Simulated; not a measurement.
# PtO2Cu, a composed functional: a self-consistent calculation at fixed positions

Program: an electronic-structure code (development build), plane waves with its own PAW datasets. The cell is a known structure type with other elements put in, then strained and with its atoms displaced. It was generated, and needn't be a real material.

## Input

Lengths are in Å, energies in eV and positions fractional. Keys for the starting density, mixing and convergence are left out.

```yaml
crystal:
  lattice:
    - [2.978895, -0.00284, 0.079578]
    - [-1.491907, 2.659291, -0.065759]
    - [-1.328009, 0.82623, 6.051562]
  atoms:
    - { symbol: Pt, position: [0.007759, 0.0037, 0.994526] }
    - { symbol: O, position: [0.111306, 0.880315, 0.328204] }
    - { symbol: O, position: [0.912137, 0.106488, 0.661895] }
    - { symbol: Cu, position: [0.506292, 0.527012, 0.496807], spin: 1.0 }
kpoints:
  mp_grid: { grid: [7, 7, 3], shift: [0, 0, 0] }
magnetization:
  spin_polarized: true
scf:
  occupations: { method: fermi_dirac }
hamiltonian:
  pseudopotentials: { kind: paw }
  xc:
    exchange: pbe
    correlation: pbe
    exx: { coeff: 0.233, omega: 0.191 }
basis:
  ecutwfc: 420
```

## Result

- Free energy: -20279.7662 eV per cell, -5069.9415 eV per atom (its zero depends on the PAW datasets)
- Energy extrapolated to zero smearing: -20279.7521 eV per cell
- Valence electrons: 49
- k-points at the start of the run: 74
- Spin: collinear
- Total spin moment of the cell: about 1.8 μB

Electrons near each atom are the smooth valence density's integral over a sphere (radii in Å: Pt 1.40, O 0.95, Cu 1.40). The spheres may overlap, only waves up to 11 Å⁻¹ are summed, and the values aren't ionic charges. The spin moments are the program's own, from other spheres that don't overlap.

| Atom | Electrons | Spin moment, μB |
|---|---|---|
| Pt 1 | 16.85 | 0.09 |
| O 2 | 5.68 | 0.39 |
| O 3 | 5.69 | 0.38 |
| Cu 4 | 19.07 | 0.95 |

Long-wave Fourier components of the smooth valence density, as its integral over the cell times exp(-iG·r), in electrons:

| h k l | d, Å | Re | Im |
|---|---|---|---|
| 0 0 1 | 6.093 | -7.41 | 0.01 |
| 0 0 2 | 3.046 | 20.9 | 1.06 |
| 0 1 0 | 2.637 | 2.17 | 2.31 |
| 1 0 0 | 2.583 | 2.19 | -0.39 |
| 1 -1 -1 | 2.552 | 1.46 | -2.83 |
| 0 1 1 | 2.538 | 23.5 | -1.76 |
| 1 -1 0 | 2.536 | 23.9 | 1.27 |
| 1 0 -1 | 2.473 | 22.5 | -1.59 |
| 0 1 -1 | 2.317 | 13.6 | -2.91 |
| 1 0 1 | 2.293 | 13.9 | -0.08 |
| 1 -1 -2 | 2.206 | 13.2 | 1.54 |
| 1 -1 1 | 2.176 | -10.9 | -1.21 |
| 0 1 2 | 2.130 | -10.8 | 1.23 |
| 1 0 -2 | 2.080 | -10.5 | 0.90 |

This state isn't known to be the ground state.
